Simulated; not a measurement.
# CdTe6Sn, PBE: a self-consistent calculation at fixed positions

Program: an electronic-structure code (development build), plane waves with its own PAW datasets. The cell is a known structure type with other elements put in, then strained and with its atoms displaced. It was generated, and needn't be a real material.

## Input

Lengths are in Å, energies in eV and positions fractional. Keys for the starting density, mixing and convergence are left out.

```yaml
crystal:
  lattice:
    - [6.910552, -0.03018, -0.008558]
    - [-3.481413, 6.024905, -0.01029]
    - [-3.471536, 2.003525, 6.132016]
  atoms:
    - { symbol: Cd, position: [0.497296, 0.50787, 0.490001] }
    - { symbol: Te, position: [0.413282, 0.984561, 0.241972] }
    - { symbol: Te, position: [0.018815, 0.18834, 0.251607] }
    - { symbol: Te, position: [0.790565, 0.557511, 0.256683] }
    - { symbol: Te, position: [0.577306, 0.022404, 0.749989] }
    - { symbol: Te, position: [0.971064, 0.80684, 0.748425] }
    - { symbol: Te, position: [0.19177, 0.419937, 0.762941] }
    - { symbol: Sn, position: [0.002409, 0.992139, 0.001774] }
kpoints:
  mp_grid: { grid: [3, 3, 3], shift: [0.0, 0.0, 0.0] }
magnetization:
  spin_polarized: false
scf:
  occupations: { method: fermi_dirac }
  lower_state_search: "off"
hamiltonian:
  pseudopotentials: { kind: paw }
  xc: pbe
basis:
  ecutwfc: 420
```

## Result

- Free energy: -56154.7433 eV per cell, -7019.3429 eV per atom (its zero depends on the PAW datasets)
- Energy extrapolated to zero smearing: -56154.6068 eV per cell
- Valence electrons: 130
- k-points at the start of the run: 14
- Spin: not polarised

Electrons near each atom are the smooth valence density's integral over a sphere (radii in Å: Cd 1.40, Te 1.40, Sn 1.40). The spheres may overlap, only waves up to 11 Å⁻¹ are summed, and the values aren't ionic charges.

| Atom | Electrons |
|---|---|
| Cd 1 | 18.57 |
| Te 2 | 14.08 |
| Te 3 | 14.01 |
| Te 4 | 14.00 |
| Te 5 | 14.01 |
| Te 6 | 14.05 |
| Te 7 | 14.02 |
| Sn 8 | 12.71 |

Long-wave Fourier components of the smooth valence density, as its integral over the cell times exp(-iG·r), in electrons:

| h k l | d, Å | Re | Im |
|---|---|---|---|
| 0 0 1 | 6.133 | -4.93 | -1.26 |
| 0 1 0 | 5.721 | 6.19 | -0.73 |
| 1 -1 -1 | 5.715 | 7.10 | 0.43 |
| 1 0 0 | 5.669 | 5.43 | 0.14 |
| 1 -1 0 | 5.034 | 20.3 | -0.64 |
| 0 1 1 | 5.020 | 18.0 | 0.40 |
| 1 0 -1 | 5.017 | 19.6 | -3.49 |
| 0 1 -1 | 3.661 | 33.1 | -1.97 |
| 1 -1 -2 | 3.653 | 32.6 | -1.64 |
| 1 0 1 | 3.635 | 30.5 | 0.10 |
| 1 -2 -1 | 3.479 | -5.39 | 0.50 |
| 2 -1 -1 | 3.455 | -4.71 | -1.60 |
| 1 1 0 | 3.453 | -2.61 | -1.88 |
| 1 -1 1 | 3.139 | -15.7 | -1.26 |

This state isn't known to be the ground state.
